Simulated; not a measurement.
# Cd2Ti2O6, PBE: a self-consistent calculation at fixed positions

Program: an electronic-structure code (development build), plane waves with its own PAW datasets. The cell is disordered. It was generated, and needn't be a real material.

## Input

Lengths are in Å, energies in eV and positions fractional. Keys for the starting density, mixing and convergence are left out.

```yaml
crystal:
  lattice:
    - [5.946205, 1.37032, -0.706321]
    - [0.491882, 4.280507, 0.57342]
    - [-0.411975, 0.646032, 4.865163]
  atoms:
    - { symbol: Cd, position: [0.337232, 0.388725, 0.301652] }
    - { symbol: Cd, position: [0.586553, 0.802582, 0.212599] }
    - { symbol: Ti, position: [0.008659, 0.801484, 0.516343] }
    - { symbol: Ti, position: [0.097226, 0.096984, 0.96557] }
    - { symbol: O, position: [0.413433, 0.045868, 0.746161] }
    - { symbol: O, position: [0.351467, 0.400716, 0.855257] }
    - { symbol: O, position: [0.911173, 0.370612, 0.258014] }
    - { symbol: O, position: [0.775184, 0.312613, 0.566207] }
    - { symbol: O, position: [0.655423, 0.780017, 0.677295] }
    - { symbol: O, position: [0.90973, 0.656908, 0.949493] }
kpoints:
  mp_grid: { grid: [3, 5, 4], shift: [0.5, 0.5, 0.5] }
magnetization:
  spin_polarized: false
scf:
  occupations: { method: fermi_dirac }
  lower_state_search: "off"
hamiltonian:
  pseudopotentials: { kind: paw }
  xc: pbe
basis:
  ecutwfc: 420
```

## Result

- Free energy: -24897.3410 eV per cell, -2489.7341 eV per atom (its zero depends on the PAW datasets)
- Energy extrapolated to zero smearing: -24897.2349 eV per cell
- Valence electrons: 100
- k-points at the start of the run: 30
- Spin: not polarised

Electrons near each atom are the smooth valence density's integral over a sphere (radii in Å: Cd 1.40, Ti 1.40, O 0.95). The spheres may overlap, only waves up to 11 Å⁻¹ are summed, and the values aren't ionic charges.

| Atom | Electrons |
|---|---|
| Cd 1 | 18.98 |
| Cd 2 | 19.05 |
| Ti 3 | 10.74 |
| Ti 4 | 10.81 |
| O 5 | 5.54 |
| O 6 | 5.53 |
| O 7 | 5.55 |
| O 8 | 5.51 |
| O 9 | 5.48 |
| O 10 | 5.53 |

Long-wave Fourier components of the smooth valence density, as its integral over the cell times exp(-iG·r), in electrons:

| h k l | d, Å | Re | Im |
|---|---|---|---|
| 1 0 0 | 5.623 | -6.82 | -3.71 |
| 0 0 1 | 4.598 | -0.93 | -16.2 |
| 1 0 -1 | 4.138 | 2.37 | -16.4 |
| 1 1 0 | 3.975 | -18.5 | 1.63 |
| 0 1 0 | 3.906 | -3.49 | 4.43 |
| 0 1 1 | 3.605 | 6.53 | 10.1 |
| 1 1 1 | 3.241 | -7.30 | -6.21 |
| 1 0 1 | 3.171 | -1.39 | 5.77 |
| 1 -1 -1 | 2.864 | -12.3 | 11.9 |
| 2 1 0 | 2.837 | 35.7 | -6.54 |
| 1 1 -1 | 2.818 | -7.13 | -17.5 |
| 2 0 0 | 2.812 | 7.98 | 5.36 |
| 1 -1 0 | 2.762 | 19.2 | 6.95 |
| 2 0 -1 | 2.744 | 3.94 | -3.21 |

This state isn't known to be the ground state.
